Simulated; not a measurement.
# O4Ni2Au2, PBE: a self-consistent calculation at fixed positions

Program: an electronic-structure code (development build), plane waves with its own PAW datasets. The cell is a known structure type with other elements put in, at an estimated volume. It was generated, and needn't be a real material.

## Input

Lengths are in Å, energies in eV and positions fractional. Keys for the starting density, mixing and convergence are left out.

```yaml
crystal:
  lattice:
    - [2.903813, 0.0, 0.0]
    - [-1.451907, 2.51478, 0.0]
    - [0.0, 0.0, 11.913776]
  atoms:
    - { symbol: O, position: [0.3333, 0.6667, 0.0792] }
    - { symbol: O, position: [0.6666, 0.3333, 0.5792] }
    - { symbol: O, position: [0.3333, 0.6667, 0.4208] }
    - { symbol: O, position: [0.6667, 0.3334, 0.9208] }
    - { symbol: Ni, position: [0.0, 0.0, 0.0], spin: 2, spin_axis: [0.44721, 0.0, 0.89443] }
    - { symbol: Ni, position: [0.0, 0.0, 0.5], spin: 2, spin_axis: [0.44721, 0.0, -0.89443] }
    - { symbol: Au, position: [0.3333, 0.6667, 0.25] }
    - { symbol: Au, position: [0.6666, 0.3333, 0.75] }
kpoints:
  mp_grid: { grid: [7, 7, 2], shift: [0.0, 0.0, 0.0] }
magnetization:
  noncollinear: true
  spin_orbit: false
scf:
  occupations: { method: gaussian, width: 0.028 }
hamiltonian:
  pseudopotentials: { kind: paw }
  xc: pbe
basis:
  ecutwfc: 420
```

## Result

- Free energy: -40242.0390 eV per cell, -5030.2549 eV per atom (its zero depends on the PAW datasets)
- Energy extrapolated to zero smearing: -40242.0371 eV per cell
- Valence electrons: 98
- k-points at the start of the run: 50
- Spin: spinor wavefunctions
- Total spin moment of the cell: about (0.0, 0.0, 0.0) μB

Electrons near each atom are the smooth valence density's integral over a sphere (radii in Å: O 0.95, Ni 1.38, Au 1.40). The spheres may overlap, only waves up to 11 Å⁻¹ are summed, and the values aren't ionic charges. The spin moments are the program's own, under a smooth weight round each atom that overlaps its neighbours', so an atom can show some of a neighbour's spin and they needn't add up to the total.

| Atom | Electrons | Spin moment (x, y, z), μB |
|---|---|---|
| O 1 | 5.71 | 0.00, 0.00, 0.17 |
| O 2 | 5.71 | 0.00, 0.00, -0.17 |
| O 3 | 5.71 | 0.00, 0.00, -0.17 |
| O 4 | 5.71 | 0.00, 0.00, 0.17 |
| Ni 5 | 18.68 | 0.00, 0.00, 0.80 |
| Ni 6 | 18.68 | 0.00, 0.00, -0.80 |
| Au 7 | 18.00 | 0.00, 0.00, 0.00 |
| Au 8 | 18.00 | 0.00, 0.00, 0.00 |

Long-wave Fourier components of the smooth valence density, as its integral over the cell times exp(-iG·r), in electrons:

| h k l | d, Å | Re | Im |
|---|---|---|---|
| 0 0 2 | 5.957 | 11.9 | 0.00 |
| 0 0 4 | 2.978 | 43.1 | 0.00 |
| 0 1 0 | 2.515 | 7.19 | 0.00 |
| 1 -1 0 | 2.515 | 7.18 | -0.01 |
| 1 0 0 | 2.515 | 7.19 | 0.00 |
| 0 1 1 | 2.461 | 22.6 | 0.00 |
| 0 1 -1 | 2.461 | -22.6 | 0.00 |
| 1 -1 1 | 2.461 | 22.6 | 0.01 |
| 1 -1 -1 | 2.461 | -22.6 | -0.01 |
| 1 0 1 | 2.461 | -22.6 | -0.01 |
| 1 0 -1 | 2.461 | 22.6 | 0.01 |
| 0 1 2 | 2.317 | 28.2 | 0.00 |
| 0 1 -2 | 2.317 | 28.2 | 0.00 |
| 1 -1 2 | 2.317 | 28.2 | 0.00 |

A later search on this cell and these settings reached a state 2.0 meV per atom lower, so the state above isn't the ground state.
